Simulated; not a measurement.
# ZnZr2, PBEsol: a self-consistent calculation at fixed positions

Program: an electronic-structure code (development build), plane waves with its own PAW datasets. The cell is a crystal's, with a point defect. It was generated, and needn't be a real material.

## Input

Lengths are in Å, energies in eV and positions fractional. Keys for the starting density, mixing and convergence are left out.

```yaml
crystal:
  lattice:
    - [3.145126, -0.112716, -3.003713]
    - [-0.091487, 3.330127, 0.021229]
    - [3.523346, -0.070258, 3.381934]
  atoms:
    - { symbol: Zn, position: [0.468191, 0.398561, 0.034354] }
    - { symbol: Zr, position: [0.976448, 0.01107, 0.974206] }
    - { symbol: Zr, position: [0.482075, 0.000705, 0.473218] }
kpoints:
  mp_grid: { grid: [4, 5, 4], shift: [0.5, 0.0, 0.5] }
magnetization:
  spin_polarized: false
scf:
  occupations: { method: fermi_dirac, width: 0.0741 }
  lower_state_search: "off"
hamiltonian:
  pseudopotentials: { kind: paw }
  xc: pbesol
basis:
  ecutwfc: 420
```

## Result

- Free energy: -11536.7262 eV per cell, -3845.5754 eV per atom (its zero depends on the PAW datasets)
- Energy extrapolated to zero smearing: -11536.6875 eV per cell
- Valence electrons: 36
- k-points at the start of the run: 40
- Spin: not polarised

Electrons near each atom are the smooth valence density's integral over a sphere (radii in Å: Zn 1.40, Zr 1.40). The spheres may overlap, only waves up to 11 Å⁻¹ are summed, and the values aren't ionic charges.

| Atom | Electrons |
|---|---|
| Zn 1 | 11.71 |
| Zr 2 | 10.06 |
| Zr 3 | 9.93 |

Long-wave Fourier components of the smooth valence density, as its integral over the cell times exp(-iG·r), in electrons:

| h k l | d, Å | Re | Im |
|---|---|---|---|
| 0 0 1 | 4.878 | 10.1 | -2.30 |
| 1 0 0 | 4.341 | -9.76 | -1.70 |
| 0 1 0 | 3.326 | 5.91 | -5.87 |
| 1 0 1 | 3.313 | 3.58 | 3.97 |
| 1 0 -1 | 3.177 | 4.45 | -3.98 |
| 0 1 -1 | 2.784 | -5.25 | -6.42 |
| 0 1 1 | 2.713 | -7.09 | -3.63 |
| 1 -1 0 | 2.705 | 7.01 | -2.89 |
| 1 1 0 | 2.580 | 5.00 | 5.56 |
| 0 0 2 | 2.439 | 15.1 | -0.22 |
| 1 -1 1 | 2.416 | 14.1 | -1.57 |
| 1 -1 -1 | 2.318 | 15.1 | -1.57 |
| 1 1 1 | 2.284 | 13.5 | 6.19 |
| 1 1 -1 | 2.277 | 11.4 | 5.50 |

This state isn't known to be the ground state.
